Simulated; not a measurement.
# Cd2Ti2O6, r2SCAN +U: a self-consistent calculation at fixed positions

Program: an electronic-structure code (development build), plane waves with its own PAW datasets. The cell matches entry 1010902 of the Crystallography Open Database, at 1.044 times its volume per atom.

## Input

Lengths are in Å, energies in eV and positions fractional. Keys for the starting density, mixing and convergence are left out.

```yaml
crystal:
  lattice:
    - [3.80357551, 0.0, 0.0]
    - [0.0, 7.60715102, 0.0]
    - [0.0, 0.0, 3.80357551]
  atoms:
    - { symbol: Cd, position: [0.0, 0.0, 0.0] }
    - { symbol: Cd, position: [0.0, 0.5, 0.0] }
    - { symbol: Ti, position: [0.5, 0.25, 0.5] }
    - { symbol: Ti, position: [0.5, 0.75, 0.5] }
    - { symbol: O, position: [0.0, 0.0, 0.5] }
    - { symbol: O, position: [0.0, 0.5, 0.5] }
    - { symbol: O, position: [0.5, 0.0, 0.0] }
    - { symbol: O, position: [0.5, 0.5, 0.0] }
    - { symbol: O, position: [0.0, 0.25, 0.0] }
    - { symbol: O, position: [0.0, 0.75, 0.0] }
kpoints:
  mp_grid: { grid: [5, 3, 5], shift: [0.5, 0.0, 0.5] }
magnetization:
  spin_polarized: true
scf:
  occupations: { method: fermi_dirac, width: 0.0925 }
hamiltonian:
  pseudopotentials: { kind: paw }
  xc: r2scan
  hubbard:
    projectors: all-electron-ortho-atomic
    sites: [{ species: Ti, l: d, u_eff: 5.89 }]
basis:
  ecutwfc: 500
```

## Result

- Free energy: -24940.5632 eV per cell, -2494.0563 eV per atom (its zero depends on the PAW datasets)
- Energy extrapolated to zero smearing: -24940.5258 eV per cell
- Valence electrons: 100
- k-points at the start of the run: 12
- Spin: collinear
- Total spin moment of the cell: about 3.9 μB

Electrons near each atom are the smooth valence density's integral over a sphere (radii in Å: Cd 1.40, Ti 1.40, O 0.95). The spheres may overlap, only waves up to 11 Å⁻¹ are summed, and the values aren't ionic charges. The spin moments are the program's own, from other spheres that don't overlap.

| Atom | Electrons | Spin moment, μB |
|---|---|---|
| Cd 1 | 20.48 | 0.00 |
| Cd 2 | 20.48 | 0.00 |
| Ti 3 | 10.27 | 1.71 |
| Ti 4 | 10.27 | 1.71 |
| O 5 | 5.80 | -0.01 |
| O 6 | 5.80 | -0.01 |
| O 7 | 5.80 | -0.01 |
| O 8 | 5.80 | -0.01 |
| O 9 | 5.80 | -0.01 |
| O 10 | 5.80 | -0.01 |

Long-wave Fourier components of the smooth valence density, as the integral over the cell of the density times exp(-iG·r), in electrons:

| h k l | d, Å | Re | Im |
|---|---|---|---|
| 0 0 1 | 3.804 | 23.7 | 0.00 |
| 0 2 0 | 3.804 | 23.6 | 0.00 |
| 1 0 0 | 3.804 | 23.7 | 0.00 |
| 0 2 1 | 2.689 | 29.5 | 0.00 |
| 0 2 -1 | 2.689 | 29.5 | 0.00 |
| 1 0 1 | 2.689 | 29.5 | 0.00 |
| 1 0 -1 | 2.689 | 29.5 | 0.00 |
| 1 2 0 | 2.689 | 29.5 | 0.00 |
| 1 -2 0 | 2.689 | 29.5 | 0.00 |
| 1 2 1 | 2.196 | -11.0 | 0.00 |
| 1 2 -1 | 2.196 | -11.0 | 0.00 |
| 1 -2 1 | 2.196 | -11.0 | 0.00 |
| 1 -2 -1 | 2.196 | -11.0 | 0.00 |
| 0 0 2 | 1.902 | 43.9 | 0.00 |

This state isn't known to be the ground state.
